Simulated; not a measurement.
# Dy2Au2Y2, a composed functional: a self-consistent calculation at fixed positions

Program: an electronic-structure code (development build), plane waves with its own PAW datasets. The cell is a known structure type with other elements put in, at an estimated volume. It was generated, and needn't be a real material.

## Input

Lengths are in Å, energies in eV and positions fractional. Keys for the starting density, mixing and convergence are left out.

```yaml
crystal:
  lattice:
    - [2.29058, 3.967398, 0.0]
    - [-2.29058, 3.967398, 0.0]
    - [0.0, 0.0, 7.592259]
  atoms:
    - { symbol: Dy, position: [0.3333, 0.3334, 0.825] }
    - { symbol: Dy, position: [0.6666, 0.6667, 0.325] }
    - { symbol: Au, position: [0.3333, 0.3334, 0.25] }
    - { symbol: Au, position: [0.6666, 0.6667, 0.75] }
    - { symbol: "Y", position: [0.0, 0.0, 0.0341] }
    - { symbol: "Y", position: [0.0, 0.0, 0.5341] }
kpoints:
  mp_grid: { grid: [5, 5, 3], shift: [0.0, 0.0, 0.0] }
magnetization:
  spin_polarized: false
scf:
  occupations: { method: gaussian, width: 0.2934 }
  lower_state_search: "off"
hamiltonian:
  pseudopotentials: { kind: paw }
  xc: { exchange: b88, correlation: lyp }
basis:
  ecutwfc: 420
```

## Result

- Free energy: -55324.4087 eV per cell, -9220.7348 eV per atom (its zero depends on the PAW datasets)
- Energy extrapolated to zero smearing: -55323.5512 eV per cell
- Valence electrons: 100
- k-points at the start of the run: 24
- Spin: not polarised

Electrons near each atom are the smooth valence density's integral over a sphere (radii in Å: Dy 1.40, Au 1.40, Y 1.40). The spheres may overlap, only waves up to 11 Å⁻¹ are summed, and the values aren't ionic charges.

| Atom | Electrons |
|---|---|
| Dy 1 | 18.23 |
| Dy 2 | 18.23 |
| Au 3 | 18.11 |
| Au 4 | 18.11 |
| Y 5 | 8.98 |
| Y 6 | 8.98 |

Long-wave Fourier components of the smooth valence density, as its integral over the cell times exp(-iG·r), in electrons:

| h k l | d, Å | Re | Im |
|---|---|---|---|
| 0 1 0 | 3.967 | -15.5 | 0.01 |
| 1 0 0 | 3.967 | -15.5 | -0.01 |
| 1 1 0 | 3.967 | -15.5 | 0.00 |
| 0 0 2 | 3.796 | -33.1 | 18.3 |
| 0 1 1 | 3.516 | -1.31 | -11.1 |
| 0 1 -1 | 3.516 | 1.31 | -11.1 |
| 1 0 1 | 3.516 | -1.31 | -11.1 |
| 1 0 -1 | 3.516 | 1.31 | -11.1 |
| 1 1 1 | 3.516 | 1.31 | 11.1 |
| 1 1 -1 | 3.516 | -1.31 | 11.1 |
| 0 1 2 | 2.743 | 26.1 | -13.5 |
| 0 1 -2 | 2.743 | 26.1 | 13.5 |
| 1 0 2 | 2.743 | 26.1 | -13.5 |
| 1 0 -2 | 2.743 | 26.1 | 13.5 |

This state isn't known to be the ground state.
